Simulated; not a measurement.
# Rh4Ti4As4, PBE: a self-consistent calculation at fixed positions

Program: an electronic-structure code (development build), plane waves with its own PAW datasets. The cell is strained, with displaced atoms. It was generated, and needn't be a real material.

## Input

Lengths are in Å, energies in eV and positions fractional. Keys for the starting density, mixing and convergence are left out.

```yaml
crystal:
  lattice:
    - [6.287812, -0.035338, -0.057811]
    - [-0.02129, 3.857017, 0.023894]
    - [-0.067431, 0.04626, 7.433484]
  atoms:
    - { symbol: Rh, position: [0.829363, 0.283634, 0.082636] }
    - { symbol: Rh, position: [0.652248, 0.713986, 0.524681] }
    - { symbol: Rh, position: [0.349098, 0.25429, 0.443376] }
    - { symbol: Rh, position: [0.162338, 0.730675, 0.943878] }
    - { symbol: Ti, position: [0.012285, 0.282743, 0.678369] }
    - { symbol: Ti, position: [0.528888, 0.72343, 0.184434] }
    - { symbol: Ti, position: [0.519801, 0.279344, 0.832245] }
    - { symbol: Ti, position: [0.003116, 0.766144, 0.270349] }
    - { symbol: As, position: [0.246776, 0.211373, 0.115845] }
    - { symbol: As, position: [0.291217, 0.77634, 0.607286] }
    - { symbol: As, position: [0.770878, 0.225032, 0.353306] }
    - { symbol: As, position: [0.744979, 0.775411, 0.862876] }
kpoints:
  mp_grid: { grid: [3, 5, 3], shift: [0.5, 0.0, 0.0] }
magnetization:
  spin_polarized: false
scf:
  occupations: { method: fermi_dirac }
  lower_state_search: "off"
hamiltonian:
  pseudopotentials: { kind: paw }
  xc: pbe
basis:
  ecutwfc: 420
```

## Result

- Free energy: -55041.7406 eV per cell, -4586.8117 eV per atom (its zero depends on the PAW datasets)
- Energy extrapolated to zero smearing: -55041.6259 eV per cell
- Valence electrons: 176
- k-points at the start of the run: 23
- Spin: not polarised

Electrons near each atom are the smooth valence density's integral over a sphere (radii in Å: Rh 1.40, Ti 1.40, As 1.40). The spheres may overlap, only waves up to 11 Å⁻¹ are summed, and the values aren't ionic charges.

| Atom | Electrons |
|---|---|
| Rh 1 | 16.98 |
| Rh 2 | 16.64 |
| Rh 3 | 16.68 |
| Rh 4 | 16.57 |
| Ti 5 | 10.77 |
| Ti 6 | 11.02 |
| Ti 7 | 11.07 |
| Ti 8 | 11.18 |
| As 9 | 14.68 |
| As 10 | 14.74 |
| As 11 | 15.17 |
| As 12 | 14.55 |

Long-wave Fourier components of the smooth valence density, as the integral over the cell of the density times exp(-iG·r), in electrons:

| h k l | d, Å | Re | Im |
|---|---|---|---|
| 0 0 1 | 7.432 | 1.92 | -8.03 |
| 1 0 0 | 6.287 | -4.05 | 2.98 |
| 1 0 -1 | 4.843 | 10.8 | 4.79 |
| 1 0 1 | 4.757 | 21.0 | -2.33 |
| 0 1 0 | 3.857 | -3.05 | 0.23 |
| 0 0 2 | 3.716 | 12.7 | -1.95 |
| 0 1 1 | 3.441 | -17.7 | -3.01 |
| 0 1 -1 | 3.406 | 16.4 | 2.20 |
| 1 -1 0 | 3.304 | 1.55 | -0.53 |
| 1 1 0 | 3.271 | 1.44 | -7.52 |
| 1 0 -2 | 3.225 | 9.21 | -4.44 |
| 1 0 2 | 3.174 | -25.2 | -14.1 |
| 2 0 0 | 3.143 | -28.7 | 0.10 |
| 1 -1 -1 | 3.042 | -5.51 | -5.16 |

This state isn't known to be the ground state.
